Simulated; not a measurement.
# Mn6Zn2N2, r2SCAN +U: a self-consistent calculation at fixed positions

Program: an electronic-structure code (development build), plane waves with its own PAW datasets. The cell is strained, with displaced atoms. It was generated, and needn't be a real material.

## Input

Lengths are in Å, energies in eV and positions fractional. Keys for the starting density, mixing and convergence are left out.

```yaml
crystal:
  lattice:
    - [3.976094, 0.094602, -3.995184]
    - [0.108751, 4.101975, 0.014149]
    - [3.972754, 0.1229, 3.991844]
  atoms:
    - { symbol: Mn, position: [0.248989, 0.495409, 0.745898] }
    - { symbol: Mn, position: [0.749667, 0.50217, 0.252334] }
    - { symbol: Mn, position: [0.001314, 0.98981, 0.506194] }
    - { symbol: Mn, position: [0.49504, 0.999166, 0.008424] }
    - { symbol: Mn, position: [0.255086, 0.495002, 0.252146] }
    - { symbol: Mn, position: [0.7439, 0.501357, 0.743774] }
    - { symbol: Zn, position: [0.99176, 0.994688, 0.010227] }
    - { symbol: Zn, position: [0.505207, 0.999337, 0.503362] }
    - { symbol: "N", position: [0.001609, 0.504215, 0.49869] }
    - { symbol: "N", position: [0.495706, 0.502025, 0.009049] }
kpoints:
  mp_grid: { grid: [3, 5, 3], shift: [0.5, 0.0, 0.5] }
magnetization:
  spin_polarized: false
scf:
  occupations: { method: fermi_dirac }
  lower_state_search: "off"
hamiltonian:
  pseudopotentials: { kind: paw }
  xc: r2scan
  hubbard:
    projectors: all-electron-ortho-atomic
    sites: [{ species: Mn, l: d, u_eff: 2.96 }]
basis:
  ecutwfc: 500
```

## Result

- Free energy: -30821.8444 eV per cell, -3082.1844 eV per atom (its zero depends on the PAW datasets)
- Energy extrapolated to zero smearing: -30821.8000 eV per cell
- Valence electrons: 124
- k-points at the start of the run: 23
- Spin: not polarised

Electrons near each atom are the smooth valence density's integral over a sphere (radii in Å: Mn 1.40, Zn 1.40, N 1.02). The spheres may overlap, only waves up to 11 Å⁻¹ are summed, and the values aren't ionic charges.

| Atom | Electrons |
|---|---|
| Mn 1 | 14.65 |
| Mn 2 | 14.71 |
| Mn 3 | 14.51 |
| Mn 4 | 14.50 |
| Mn 5 | 14.74 |
| Mn 6 | 14.59 |
| Zn 7 | 11.20 |
| Zn 8 | 11.24 |
| N 9 | 5.06 |
| N 10 | 5.05 |

Eigenvalues of the Hubbard occupation matrices (for one spin):

- Mn 1 3d: 0.12 0.37 0.65 0.85 0.94
- Mn 2 3d: 0.17 0.31 0.68 0.85 0.94
- Mn 3 3d: 0.14 0.24 0.71 0.91 0.92
- Mn 4 3d: 0.14 0.24 0.71 0.91 0.92
- Mn 5 3d: 0.13 0.39 0.62 0.85 0.95
- Mn 6 3d: 0.14 0.31 0.70 0.85 0.95

Long-wave Fourier components of the smooth valence density, as its integral over the cell times exp(-iG·r), in electrons:

| h k l | d, Å | Re | Im |
|---|---|---|---|
| 1 0 0 | 5.634 | -0.89 | 0.21 |
| 0 0 1 | 5.628 | -1.29 | -0.95 |
| 0 1 0 | 4.097 | -12.7 | 0.91 |
| 1 0 -1 | 3.993 | -12.5 | -0.83 |
| 1 0 1 | 3.970 | -12.5 | 0.16 |
| 0 1 1 | 3.383 | 1.06 | -0.73 |
| 1 1 0 | 3.367 | -0.22 | 1.50 |
| 1 -1 0 | 3.263 | 1.61 | -0.49 |
| 0 1 -1 | 3.247 | 0.99 | -0.12 |
| 1 1 1 | 2.931 | 2.51 | -0.28 |
| 1 -1 -1 | 2.870 | 2.50 | 0.69 |
| 1 1 -1 | 2.850 | 2.68 | -0.52 |
| 2 0 0 | 2.817 | 2.46 | 0.59 |
| 0 0 2 | 2.814 | 2.36 | -4.28 |

A later search on this cell and these settings reached a state 16 meV per atom lower, so the state above isn't the ground state.
